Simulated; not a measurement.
# Ba2LaNbO6, r2SCAN: a self-consistent calculation at fixed positions

Program: an electronic-structure code (development build), plane waves with its own PAW datasets. The cell matches entry 7036923 of the Crystallography Open Database, at 1.046 times its volume per atom.

## Input

Lengths are in Å, energies in eV and positions fractional. Keys for the starting density, mixing and convergence are left out.

```yaml
crystal:
  lattice:
    - [5.31721233, 3.07488962, 0.0]
    - [5.31721233, -3.07488962, 0.0]
    - [3.54486235, 0.0, -4.99065121]
  atoms:
    - { symbol: Ba, position: [0.2524, 0.2524, 0.2498] }
    - { symbol: Ba, position: [0.7476, 0.7476, 0.7502] }
    - { symbol: La, position: [0.0, 0.0, 0.0] }
    - { symbol: Nb, position: [0.5, 0.5, 0.5] }
    - { symbol: O, position: [0.281, 0.281, 0.794] }
    - { symbol: O, position: [0.719, 0.719, 0.206] }
    - { symbol: O, position: [0.274, 0.758, 0.7003] }
    - { symbol: O, position: [0.242, 0.726, 0.2997] }
    - { symbol: O, position: [0.726, 0.242, 0.2997] }
    - { symbol: O, position: [0.758, 0.274, 0.7003] }
kpoints:
  mp_grid: { grid: [4, 4, 4], shift: [0.0, 0.0, 0.5] }
magnetization:
  spin_polarized: false
scf:
  occupations: { method: fermi_dirac }
  lower_state_search: "off"
hamiltonian:
  pseudopotentials: { kind: paw }
  xc: r2scan
basis:
  ecutwfc: 500
```

## Result

- Free energy: -26185.4487 eV per cell, -2618.5449 eV per atom (its zero depends on the PAW datasets)
- Energy extrapolated to zero smearing: -26185.4487 eV per cell
- Valence electrons: 80
- k-points at the start of the run: 20
- Spin: not polarised

Electrons near each atom are the smooth valence density's integral over a sphere (radii in Å: Ba 1.40, La 1.40, Nb 1.40, O 0.95). The spheres may overlap, only waves up to 11 Å⁻¹ are summed, and the values aren't ionic charges.

| Atom | Electrons |
|---|---|
| Ba 1 | 7.34 |
| Ba 2 | 7.34 |
| La 3 | 8.34 |
| Nb 4 | 12.06 |
| O 5 | 5.75 |
| O 6 | 5.75 |
| O 7 | 5.74 |
| O 8 | 5.74 |
| O 9 | 5.74 |
| O 10 | 5.74 |

Long-wave Fourier components of the smooth valence density, as its integral over the cell times exp(-iG·r), in electrons:

| h k l | d, Å | Re | Im |
|---|---|---|---|
| 0 1 0 | 5.016 | -5.87 | 0.00 |
| 1 0 0 | 5.016 | -5.87 | 0.00 |
| 1 1 1 | 5.011 | -11.5 | 0.00 |
| 0 0 1 | 4.991 | -6.21 | 0.00 |
| 0 1 1 | 4.338 | 13.9 | 0.00 |
| 1 0 1 | 4.338 | 13.9 | 0.00 |
| 1 1 0 | 4.335 | 15.3 | 0.00 |
| 1 -1 0 | 3.075 | 8.88 | 0.00 |
| 1 2 1 | 3.071 | 12.0 | 0.00 |
| 2 1 1 | 3.071 | 12.0 | 0.00 |
| 1 0 -1 | 3.062 | 9.13 | 0.00 |
| 0 1 -1 | 3.062 | 9.13 | 0.00 |
| 1 1 2 | 3.061 | 6.46 | 0.00 |
| 0 2 1 | 2.621 | -5.62 | 0.00 |

This state isn't known to be the ground state.
